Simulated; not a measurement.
# IrBaHg3, PBE: a self-consistent calculation at fixed positions

Program: an electronic-structure code (development build), plane waves with its own PAW datasets. The cell is a known structure type with other elements put in, at an estimated volume. It was generated, and needn't be a real material.

## Input

Lengths are in Å, energies in eV and positions fractional. Keys for the starting density, mixing and convergence are left out.

```yaml
crystal:
  lattice:
    - [4.903709, 0.0, 0.0]
    - [0.0, 4.903709, 0.0]
    - [0.0, 0.0, 4.903709]
  atoms:
    - { symbol: Ir, position: [0.0, 0.0, 0.0] }
    - { symbol: Ba, position: [0.5, 0.5, 0.5] }
    - { symbol: Hg, position: [0.5, 0.0, 0.0] }
    - { symbol: Hg, position: [0.0, 0.5, 0.0] }
    - { symbol: Hg, position: [0.0, 0.0, 0.5] }
kpoints:
  mp_grid: { grid: [4, 4, 4], shift: [0.0, 0.0, 0.0] }
magnetization:
  spin_polarized: false
scf:
  occupations: { method: fermi_dirac }
  lower_state_search: "off"
hamiltonian:
  pseudopotentials: { kind: paw }
  xc: pbe
basis:
  ecutwfc: 420
```

## Result

- Free energy: -59324.3895 eV per cell, -11864.8779 eV per atom (its zero depends on the PAW datasets)
- Energy extrapolated to zero smearing: -59324.3577 eV per cell
- Valence electrons: 87
- k-points at the start of the run: 10
- Spin: not polarised

Electrons near each atom are the smooth valence density's integral over a sphere (radii in Å: Ir 1.40, Ba 1.40, Hg 1.40). The spheres may overlap, only waves up to 11 Å⁻¹ are summed, and the values aren't ionic charges.

| Atom | Electrons |
|---|---|
| Ir 1 | 16.60 |
| Ba 2 | 7.37 |
| Hg 3 | 18.93 |
| Hg 4 | 18.93 |
| Hg 5 | 18.93 |

Long-wave Fourier components of the smooth valence density, as its integral over the cell times exp(-iG·r), in electrons:

| h k l | d, Å | Re | Im |
|---|---|---|---|
| 0 0 1 | 4.904 | 24.2 | 0.00 |
| 0 1 0 | 4.904 | 24.2 | 0.00 |
| 1 0 0 | 4.904 | 24.2 | 0.00 |
| 0 1 1 | 3.467 | 1.72 | 0.00 |
| 0 1 -1 | 3.467 | 1.72 | 0.00 |
| 1 0 1 | 3.467 | 1.72 | 0.00 |
| 1 0 -1 | 3.467 | 1.72 | 0.00 |
| 1 1 0 | 3.467 | 1.72 | 0.00 |
| 1 -1 0 | 3.467 | 1.72 | 0.00 |
| 1 1 1 | 2.831 | -29.3 | 0.00 |
| 1 1 -1 | 2.831 | -29.3 | 0.00 |
| 1 -1 1 | 2.831 | -29.3 | 0.00 |
| 1 -1 -1 | 2.831 | -29.3 | 0.00 |
| 0 0 2 | 2.452 | 40.5 | 0.00 |

This state isn't known to be the ground state.
